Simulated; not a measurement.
# C2NH7, PBE: a self-consistent calculation at fixed positions

Program: an electronic-structure code (development build), plane waves with its own PAW datasets. The system is an isolated atom, molecule or cluster in a periodic box.

## Input

Lengths are in Å, energies in eV and positions fractional. Keys for the starting density, mixing and convergence are left out.

```yaml
crystal:
  lattice:
    - [12.479386, 0.0, 0.0]
    - [0.0, 11.039359, 0.0]
    - [0.0, 0.0, 11.229316]
  atoms:
    - { symbol: C, position: [0.564542926, 0.473750541, 0.452918152] }
    - { symbol: "N", position: [0.506954376, 0.513136519, 0.561113163] }
    - { symbol: C, position: [0.395732511, 0.546582646, 0.527722924] }
    - { symbol: H, position: [0.559397789, 0.553200318, 0.387866506] }
    - { symbol: H, position: [0.529056705, 0.394540607, 0.423407261] }
    - { symbol: H, position: [0.650986417, 0.460586517, 0.475020222] }
    - { symbol: H, position: [0.50625209, 0.448436623, 0.612133494] }
    - { symbol: H, position: [0.349013583, 0.571867706, 0.600087544] }
    - { symbol: H, position: [0.368504931, 0.456790661, 0.4992022] }
    - { symbol: H, position: [0.394625029, 0.605459393, 0.460758304] }
kpoints:
  mp_grid: { grid: [1, 1, 1], shift: [0.0, 0.0, 0.0] }
magnetization:
  spin_polarized: false
scf:
  occupations: { method: fixed }
  lower_state_search: "off"
hamiltonian:
  pseudopotentials: { kind: paw }
  xc: pbe
basis:
  ecutwfc: 420
```

## Result

- Free energy: -997.4076 eV per cell, -99.7408 eV per atom (its zero depends on the PAW datasets)
- Valence electrons: 20
- k-points at the start of the run: 1
- Spin: not polarised

Electrons near each atom are the smooth valence density's integral over a sphere (radii in Å: C 1.06, N 1.02, H 0.66). The spheres may overlap, only waves up to 11 Å⁻¹ are summed, and the values aren't ionic charges.

| Atom | Electrons |
|---|---|
| C 1 | 4.66 |
| N 2 | 5.56 |
| C 3 | 4.83 |
| H 4 | 0.82 |
| H 5 | 0.96 |
| H 6 | 0.85 |
| H 7 | 1.19 |
| H 8 | 0.95 |
| H 9 | 0.89 |
| H 10 | 1.01 |

Long-wave Fourier components of the smooth valence density, as its integral over the cell times exp(-iG·r), in electrons:

| h k l | d, Å | Re | Im |
|---|---|---|---|
| 1 0 0 | 12.479 | -16.9 | -1.30 |
| 0 0 1 | 11.229 | -17.9 | 1.13 |
| 0 1 0 | 11.039 | -18.4 | 0.91 |
| 1 0 1 | 8.347 | 16.5 | 0.28 |
| 1 0 -1 | 8.347 | 13.7 | 2.29 |
| 1 1 0 | 8.268 | 17.1 | 0.46 |
| 1 -1 0 | 8.268 | 14.1 | 1.65 |
| 0 1 1 | 7.872 | 15.9 | -1.98 |
| 0 1 -1 | 7.872 | 17.2 | 0.35 |
| 1 1 1 | 6.658 | -16.2 | 0.65 |
| 1 1 -1 | 6.658 | -14.6 | -1.67 |
| 1 -1 1 | 6.658 | -14.4 | -0.67 |
| 1 -1 -1 | 6.658 | -10.8 | -2.52 |
| 2 0 0 | 6.240 | 9.86 | 1.10 |

This state isn't known to be the ground state.
